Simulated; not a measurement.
# ReO6MgSr2, a composed functional: a self-consistent calculation at fixed positions

Program: an electronic-structure code (development build), plane waves with its own PAW datasets. The cell is strained, with displaced atoms. It was generated, and needn't be a real material.

## Input

Lengths are in Å, energies in eV and positions fractional. Keys for the starting density, mixing and convergence are left out.

```yaml
crystal:
  lattice:
    - [-0.1087, 5.472075, 0.212613]
    - [5.404757, -0.1087, -0.087856]
    - [2.710506, 2.530491, -3.642944]
  atoms:
    - { symbol: Re, position: [0.991961, 0.987136, 0.005172] }
    - { symbol: O, position: [0.24244, 0.230327, 0.001858] }
    - { symbol: O, position: [0.259174, 0.760855, 0.97796] }
    - { symbol: O, position: [0.753599, 0.768136, 0.010454] }
    - { symbol: O, position: [0.760728, 0.25744, 0.998236] }
    - { symbol: Mg, position: [0.504365, 0.482632, 0.004813] }
    - { symbol: O, position: [0.232262, 0.247448, 0.516854] }
    - { symbol: O, position: [0.746053, 0.735639, 0.500035] }
    - { symbol: Sr, position: [0.760104, 0.257922, 0.493918] }
    - { symbol: Sr, position: [0.263472, 0.756841, 0.476263] }
kpoints:
  mp_grid: { grid: [4, 4, 5], shift: [0.5, 0.0, 0.0] }
magnetization:
  spin_polarized: false
scf:
  occupations: { method: fermi_dirac }
  lower_state_search: "off"
hamiltonian:
  pseudopotentials: { kind: paw }
  xc: { exchange: r2scan, correlation: pbe }
basis:
  ecutwfc: 500
```

## Result

- Free energy: -23336.4040 eV per cell, -2333.6404 eV per atom (its zero depends on the PAW datasets)
- Energy extrapolated to zero smearing: -23336.3437 eV per cell
- Valence electrons: 81
- k-points at the start of the run: 40
- Spin: not polarised

Electrons near each atom are the smooth valence density's integral over a sphere (radii in Å: Re 1.40, O 0.95, Mg 1.40, Sr 1.40). The spheres may overlap, only waves up to 11 Å⁻¹ are summed, and the values aren't ionic charges.

| Atom | Electrons |
|---|---|
| Re 1 | 15.72 |
| O 2 | 5.91 |
| O 3 | 5.83 |
| O 4 | 6.01 |
| O 5 | 5.86 |
| Mg 6 | 10.67 |
| O 7 | 5.94 |
| O 8 | 5.93 |
| Sr 9 | 8.13 |
| Sr 10 | 8.13 |

Long-wave Fourier components of the smooth valence density, as its integral over the cell times exp(-iG·r), in electrons:

| h k l | d, Å | Re | Im |
|---|---|---|---|
| 1 0 0 | 4.564 | 3.43 | 0.76 |
| 0 1 1 | 4.425 | 5.30 | -0.24 |
| 0 1 0 | 4.297 | 3.38 | -0.12 |
| 1 0 1 | 4.233 | 3.28 | 0.57 |
| 1 -1 0 | 3.913 | 15.9 | -0.76 |
| 1 1 1 | 3.767 | 16.2 | 2.14 |
| 0 0 1 | 3.695 | 15.9 | -0.73 |
| 1 -1 -1 | 2.799 | 14.1 | -1.26 |
| 2 0 1 | 2.728 | 13.7 | 0.73 |
| 0 2 1 | 2.700 | 13.6 | 3.26 |
| 1 1 0 | 2.682 | 13.5 | -1.66 |
| 1 1 2 | 2.596 | 13.0 | 1.71 |
| 1 -1 1 | 2.587 | 12.7 | -1.56 |
| 2 -1 0 | 2.408 | 0.42 | 1.23 |

This state isn't known to be the ground state.
